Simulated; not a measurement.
# Yb2Te2, r2SCAN: a self-consistent calculation at fixed positions

Program: an electronic-structure code (development build), plane waves with its own PAW datasets. The cell is strained, with displaced atoms. It was generated, and needn't be a real material.

## Input

Lengths are in Å, energies in eV and positions fractional. Keys for the starting density, mixing and convergence are left out.

```yaml
crystal:
  lattice:
    - [-3.232788, -0.100588, 3.152947]
    - [3.323278, 0.023762, 3.243437]
    - [0.12435, 6.382355, -0.076826]
  atoms:
    - { symbol: Yb, position: [0.956551, 0.996682, 0.980548] }
    - { symbol: Yb, position: [0.469518, 0.495511, 0.485082] }
    - { symbol: Te, position: [0.99043, 0.939044, 0.472728] }
    - { symbol: Te, position: [0.559541, 0.461293, 0.014604] }
kpoints:
  mp_grid: { grid: [4, 4, 3], shift: [0.0, 0.5, 0.5] }
magnetization:
  spin_polarized: false
scf:
  occupations: { method: gaussian, width: 0.0226 }
  lower_state_search: standard
hamiltonian:
  pseudopotentials: { kind: paw }
  xc: r2scan
basis:
  ecutwfc: 500
```

## Result

- Free energy: -41608.0110 eV per cell, -10402.0027 eV per atom (its zero depends on the PAW datasets)
- Energy extrapolated to zero smearing: -41608.0110 eV per cell
- Valence electrons: 80
- k-points at the start of the run: 24
- Spin: not polarised

Electrons near each atom are the smooth valence density's integral over a sphere (radii in Å: Yb 1.40, Te 1.40). The spheres may overlap, only waves up to 11 Å⁻¹ are summed, and the values aren't ionic charges.

| Atom | Electrons |
|---|---|
| Yb 1 | 22.04 |
| Yb 2 | 22.01 |
| Te 3 | 14.26 |
| Te 4 | 14.29 |

Long-wave Fourier components of the smooth valence density, as the integral over the cell of the density times exp(-iG·r), in electrons:

| h k l | d, Å | Re | Im |
|---|---|---|---|
| 0 0 1 | 6.377 | 0.09 | -3.09 |
| 0 1 0 | 4.642 | -0.55 | 1.54 |
| 1 0 0 | 4.511 | 0.48 | 6.90 |
| 0 1 1 | 3.770 | 15.9 | -2.79 |
| 1 0 -1 | 3.762 | 14.6 | 9.01 |
| 0 1 -1 | 3.736 | 15.1 | -9.15 |
| 1 0 1 | 3.608 | 13.7 | 14.6 |
| 1 -1 0 | 3.275 | 51.7 | -1.96 |
| 1 1 0 | 3.196 | 51.9 | 11.6 |
| 0 0 2 | 3.189 | 52.5 | 8.84 |
| 1 -1 -1 | 2.961 | -0.26 | 0.74 |
| 1 1 -1 | 2.886 | 0.23 | -2.04 |
| 1 -1 1 | 2.868 | -2.67 | -2.72 |
| 1 1 1 | 2.830 | 0.84 | -5.58 |

This state isn't known to be the ground state.
